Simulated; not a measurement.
# Fe4Si2O8, PBE +U: a self-consistent calculation at fixed positions

Program: an electronic-structure code (development build), plane waves with its own PAW datasets. The cell is strained, with displaced atoms. It was generated, and needn't be a real material.

## Input

Lengths are in Å, energies in eV and positions fractional. Keys for the starting density, mixing and convergence are left out.

```yaml
crystal:
  lattice:
    - [0.000568, 4.182451, 4.211642]
    - [4.205575, 0.000383, 4.211827]
    - [4.209863, 4.186925, -0.003905]
  atoms:
    - { symbol: Fe, position: [0.623437, 0.615466, 0.619021] }
    - { symbol: Fe, position: [0.120586, 0.63706, 0.625988] }
    - { symbol: Fe, position: [0.615261, 0.627456, 0.136384] }
    - { symbol: Fe, position: [0.625786, 0.130986, 0.613753] }
    - { symbol: Si, position: [0.994587, 0.998335, 0.986313] }
    - { symbol: Si, position: [0.249133, 0.242972, 0.255806] }
    - { symbol: O, position: [0.364848, 0.375676, 0.362865] }
    - { symbol: O, position: [0.338532, 0.877126, 0.880165] }
    - { symbol: O, position: [0.371468, 0.372393, 0.907605] }
    - { symbol: O, position: [0.897583, 0.350266, 0.88521] }
    - { symbol: O, position: [0.900726, 0.361409, 0.370897] }
    - { symbol: O, position: [0.872982, 0.886361, 0.896233] }
    - { symbol: O, position: [0.379289, 0.89413, 0.368006] }
    - { symbol: O, position: [0.878219, 0.870302, 0.357774] }
kpoints:
  mp_grid: { grid: [4, 4, 4], shift: [0.5, 0.5, 0.5] }
magnetization:
  spin_polarized: true
scf:
  occupations: { method: fermi_dirac, width: 0.0209 }
hamiltonian:
  pseudopotentials: { kind: paw }
  xc: pbe
  hubbard:
    projectors: all-electron-ortho-atomic
    sites: [{ species: Fe, l: d, u_eff: 4.07 }]
basis:
  ecutwfc: 420
```

## Result

- Free energy: -23732.0544 eV per cell, -1695.1467 eV per atom (its zero depends on the PAW datasets)
- Energy extrapolated to zero smearing: -23732.0544 eV per cell
- Valence electrons: 120
- k-points at the start of the run: 32
- Spin: collinear
- Total spin moment of the cell: about 0.0 μB

Electrons near each atom are the smooth valence density's integral over a sphere (radii in Å: Fe 1.40, Si 1.40, O 0.95). The spheres may overlap, only waves up to 11 Å⁻¹ are summed, and the values aren't ionic charges. The spin moments are the program's own, from other spheres that don't overlap.

| Atom | Electrons | Spin moment, μB |
|---|---|---|
| Fe 1 | 15.39 | 3.42 |
| Fe 2 | 15.25 | -3.46 |
| Fe 3 | 15.28 | -3.44 |
| Fe 4 | 15.21 | 3.46 |
| Si 5 | 6.33 | 0.00 |
| Si 6 | 6.00 | 0.00 |
| O 7 | 5.79 | -0.03 |
| O 8 | 5.79 | 0.03 |
| O 9 | 5.80 | 0.03 |
| O 10 | 5.77 | -0.03 |
| O 11 | 5.82 | 0.03 |
| O 12 | 5.88 | -0.02 |
| O 13 | 5.83 | -0.03 |
| O 14 | 5.75 | 0.03 |

Long-wave Fourier components of the smooth valence density, as the integral over the cell of the density times exp(-iG·r), in electrons:

| h k l | d, Å | Re | Im |
|---|---|---|---|
| 0 0 1 | 4.857 | -16.3 | 12.9 |
| 1 1 1 | 4.851 | -15.2 | -11.9 |
| 0 1 0 | 4.850 | -15.4 | 15.4 |
| 1 0 0 | 4.850 | -15.1 | 14.5 |
| 1 1 0 | 4.214 | 2.49 | 0.15 |
| 0 1 1 | 4.207 | 1.09 | 0.23 |
| 1 0 1 | 4.184 | 2.06 | 0.32 |
| 1 0 -1 | 2.979 | 2.26 | -3.92 |
| 1 2 1 | 2.976 | 2.03 | -1.49 |
| 0 1 -1 | 2.971 | 2.21 | -0.59 |
| 1 1 2 | 2.969 | 2.61 | 1.01 |
| 2 1 1 | 2.968 | 2.32 | -2.81 |
| 1 -1 0 | 2.965 | 2.30 | 0.16 |
| 1 1 -1 | 2.541 | 14.8 | -15.9 |

This state isn't known to be the ground state.
